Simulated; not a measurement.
# CsO2, a composed functional: a self-consistent calculation at fixed positions

Program: an electronic-structure code (development build), plane waves with its own PAW datasets. The cell is a known structure type with other elements put in, then strained and with its atoms displaced. It was generated, and needn't be a real material.

## Input

Lengths are in Å, energies in eV and positions fractional. Keys for the starting density, mixing and convergence are left out.

```yaml
crystal:
  lattice:
    - [0.004195, 2.886119, 2.879532]
    - [3.099318, -0.058993, 2.94272]
    - [3.148169, 2.998158, -0.107843]
  atoms:
    - { symbol: Cs, position: [0.015871, 0.981437, 0.027927] }
    - { symbol: O, position: [0.234231, 0.236434, 0.333188] }
    - { symbol: O, position: [0.823223, 0.655867, 0.744208] }
kpoints:
  mp_grid: { grid: [3, 3, 3], shift: [0, 0, 0] }
magnetization:
  spin_polarized: false
scf:
  occupations: { method: fermi_dirac }
hamiltonian:
  pseudopotentials: { kind: paw }
  xc:
    exchange: hjs_pbesol
    correlation: pbesol
    exx: { coeff: 0.19, omega: 0.212 }
basis:
  ecutwfc: 420
```

## Result

The hybrid ran on the mesh above. Its free energy and density were then corrected to a 5×5×5 mesh, by adding the change that a PBEsol run showed between the two meshes.

- Free energy: -6722.4784 eV per cell, -2240.8261 eV per atom (its zero depends on the PAW datasets)
- Valence electrons: 21
- k-points at the start of the run: 14
- Spin: not polarised

Electrons near each atom are the smooth valence density's integral over a sphere (radii in Å: Cs 1.40, O 0.95). The spheres may overlap, only waves up to 11 Å⁻¹ are summed, and the values aren't ionic charges.

| Atom | Electrons |
|---|---|
| Cs 1 | 6.61 |
| O 2 | 5.33 |
| O 3 | 5.33 |

Long-wave Fourier components of the smooth valence density, as its integral over the cell times exp(-iG·r), in electrons:

| h k l | d, Å | Re | Im |
|---|---|---|---|
| 0 0 1 | 3.589 | 1.31 | -0.08 |
| 0 1 0 | 3.514 | 1.54 | -0.30 |
| 1 1 1 | 3.416 | 6.01 | -0.76 |
| 1 0 0 | 3.410 | 6.23 | -0.86 |
| 0 1 1 | 3.121 | -4.62 | -0.91 |
| 1 0 1 | 2.968 | -5.18 | 2.81 |
| 1 1 0 | 2.961 | -5.73 | -1.32 |
| 1 1 2 | 2.169 | 6.18 | -2.15 |
| 1 0 -1 | 2.163 | 6.39 | 0.46 |
| 0 1 -1 | 2.159 | 6.50 | 3.94 |
| 1 2 1 | 2.133 | 6.29 | 1.39 |
| 1 -1 0 | 2.133 | 5.63 | -2.94 |
| 2 1 1 | 2.038 | 6.08 | -1.65 |
| 0 1 2 | 1.891 | 4.23 | -0.56 |

A later search on this cell and these settings reached a state 10 meV per atom lower, so the state above isn't the ground state.
